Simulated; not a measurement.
# Pt3Ho3Ge3, PBE +U: a self-consistent calculation at fixed positions

Program: an electronic-structure code (development build), plane waves with its own PAW datasets. The cell is a known structure type with other elements put in, at an estimated volume. It was generated, and needn't be a real material.

## Input

Lengths are in Å, energies in eV and positions fractional. Keys for the starting density, mixing and convergence are left out.

```yaml
crystal:
  lattice:
    - [7.09322262, 0.0, 0.0]
    - [-3.54661081, 6.14291432, 0.0]
    - [0.0, 0.0, 3.79235887]
  atoms:
    - { symbol: Pt, position: [0.3333, 0.6667, 0.0], spin: 0.0 }
    - { symbol: Pt, position: [0.6667, 0.3333, 0.0], spin: 0.0 }
    - { symbol: Ho, position: [0.605, 0.0, 0.5], spin: 4.0 }
    - { symbol: Ho, position: [0.395, 0.395, 0.5], spin: 4.0 }
    - { symbol: Ho, position: [0.0, 0.605, 0.5], spin: 4.0 }
    - { symbol: Pt, position: [0.0, 0.0, 0.5], spin: 0.0 }
    - { symbol: Ge, position: [0.265, 0.0, 0.0], spin: 0.0 }
    - { symbol: Ge, position: [0.735, 0.735, 0.0], spin: 0.0 }
    - { symbol: Ge, position: [0.0, 0.265, 0.0], spin: 0.0 }
kpoints:
  mp_grid: { grid: [3, 3, 5], shift: [0.0, 0.0, 0.0] }
magnetization:
  spin_polarized: true
scf:
  occupations: { method: methfessel_paxton, width: 0.0295 }
hamiltonian:
  pseudopotentials: { kind: paw }
  xc: pbe
  hubbard:
    projectors: all-electron-ortho-atomic
    sites: [{ species: Ho, l: f, u: 3.77, j: 0.78 }]
basis:
  ecutwfc: 420
```

## Result

- Free energy: -84422.3469 eV per cell, -9380.2608 eV per atom (its zero depends on the PAW datasets)
- Energy extrapolated to zero smearing: -84422.3470 eV per cell
- Valence electrons: 159
- k-points at the start of the run: 23 (the crystal's symmetry wasn't imposed)
- Spin: collinear
- Total spin moment of the cell: about 12.2 μB

Electrons near each atom are the smooth valence density's integral over a sphere (radii in Å: Pt 1.40, Ho 1.40, Ge 1.40). The spheres may overlap, only waves up to 11 Å⁻¹ are summed, and the values aren't ionic charges. The spin moments are the program's own, from other spheres that don't overlap.

| Atom | Electrons | Spin moment, μB |
|---|---|---|
| Pt 1 | 17.21 | 0.01 |
| Pt 2 | 17.21 | 0.01 |
| Ho 3 | 18.96 | 3.99 |
| Ho 4 | 18.96 | 3.99 |
| Ho 5 | 18.96 | 3.99 |
| Pt 6 | 17.24 | 0.00 |
| Ge 7 | 13.14 | -0.01 |
| Ge 8 | 13.14 | -0.01 |
| Ge 9 | 13.14 | -0.01 |

Long-wave Fourier components of the smooth valence density, as the integral over the cell of the density times exp(-iG·r), in electrons:

| h k l | d, Å | Re | Im |
|---|---|---|---|
| 0 1 0 | 6.143 | -0.51 | 0.00 |
| 1 0 0 | 6.143 | -0.51 | 0.00 |
| 1 -1 0 | 6.143 | -0.52 | 0.00 |
| 0 0 1 | 3.792 | -0.68 | 0.00 |
| 1 1 0 | 3.547 | 5.22 | 9.78 |
| 1 -2 0 | 3.547 | 5.21 | 9.78 |
| 2 -1 0 | 3.547 | 5.21 | -9.78 |
| 0 1 1 | 3.227 | -6.87 | 0.00 |
| 0 1 -1 | 3.227 | -6.87 | 0.00 |
| 1 0 1 | 3.227 | -6.87 | 0.00 |
| 1 0 -1 | 3.227 | -6.87 | 0.00 |
| 1 -1 1 | 3.227 | -6.88 | 0.00 |
| 1 -1 -1 | 3.227 | -6.88 | 0.00 |
| 0 2 0 | 3.071 | 10.9 | 0.00 |

This state isn't known to be the ground state. An open f shell has many self-consistent states, and a run often ends in a higher one.
